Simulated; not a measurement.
# Se6Tl4Al2, r2SCAN: a self-consistent calculation at fixed positions

Program: an electronic-structure code (development build), plane waves with its own PAW datasets. The cell is a known structure type with other elements put in, then strained and with its atoms displaced. It was generated, and needn't be a real material.

## Input

Lengths are in Å, energies in eV and positions fractional. Keys for the starting density, mixing and convergence are left out.

```yaml
crystal:
  lattice:
    - [0.069801, 3.734383, -0.065474]
    - [10.973879, -1.657487, 0.341125]
    - [0.299891, 0.135205, -7.278092]
  atoms:
    - { symbol: Se, position: [0.066526, 0.177717, 0.999634] }
    - { symbol: Se, position: [0.90084, 0.819562, 0.004864] }
    - { symbol: Tl, position: [0.505543, 0.997963, 0.76938] }
    - { symbol: Tl, position: [0.483565, 0.997367, 0.270614] }
    - { symbol: Tl, position: [0.322395, 0.681663, 0.783227] }
    - { symbol: Tl, position: [0.649498, 0.337456, 0.229149] }
    - { symbol: Al, position: [0.172994, 0.305008, 0.718553] }
    - { symbol: Al, position: [0.832232, 0.718933, 0.285501] }
    - { symbol: Se, position: [0.115039, 0.207064, 0.485981] }
    - { symbol: Se, position: [0.909879, 0.810947, 0.518712] }
    - { symbol: Se, position: [0.703293, 0.43184, 0.720762] }
    - { symbol: Se, position: [0.221905, 0.560795, 0.280389] }
kpoints:
  mp_grid: { grid: [5, 2, 3], shift: [0.5, 0.5, 0.5] }
magnetization:
  spin_polarized: false
scf:
  occupations: { method: fermi_dirac }
  lower_state_search: "off"
hamiltonian:
  pseudopotentials: { kind: paw }
  xc: r2scan
basis:
  ecutwfc: 500
```

## Result

- Free energy: -79788.8128 eV per cell, -6649.0677 eV per atom (its zero depends on the PAW datasets)
- Energy extrapolated to zero smearing: -79788.7482 eV per cell
- Valence electrons: 154
- k-points at the start of the run: 15
- Spin: not polarised

Electrons near each atom are the smooth valence density's integral over a sphere (radii in Å: Se 1.40, Tl 1.40, Al 1.40). The spheres may overlap, only waves up to 11 Å⁻¹ are summed, and the values aren't ionic charges.

| Atom | Electrons |
|---|---|
| Se 1 | 15.03 |
| Se 2 | 15.15 |
| Tl 3 | 11.20 |
| Tl 4 | 11.18 |
| Tl 5 | 11.19 |
| Tl 6 | 11.17 |
| Al 7 | 2.82 |
| Al 8 | 2.73 |
| Se 9 | 15.28 |
| Se 10 | 15.32 |
| Se 11 | 15.19 |
| Se 12 | 15.03 |

Long-wave Fourier components of the smooth valence density, as its integral over the cell times exp(-iG·r), in electrons:

| h k l | d, Å | Re | Im |
|---|---|---|---|
| 0 1 0 | 11.007 | 6.34 | 0.03 |
| 0 0 1 | 7.280 | -2.56 | -0.08 |
| 0 1 1 | 6.106 | 0.38 | 2.78 |
| 0 1 -1 | 6.038 | 12.9 | 0.21 |
| 0 2 0 | 5.503 | -14.2 | 5.54 |
| 0 2 1 | 4.416 | -6.80 | -5.49 |
| 0 2 -1 | 4.365 | 5.51 | -0.86 |
| 1 0 0 | 3.701 | 15.0 | -1.02 |
| 0 3 0 | 3.669 | -18.4 | -0.22 |
| 1 -1 0 | 3.656 | 8.44 | -1.85 |
| 0 0 2 | 3.640 | -7.12 | 4.05 |
| 0 1 2 | 3.469 | 26.5 | 2.47 |
| 0 1 -2 | 3.443 | 33.4 | -2.97 |
| 1 1 0 | 3.376 | -0.21 | 3.31 |

This state isn't known to be the ground state.
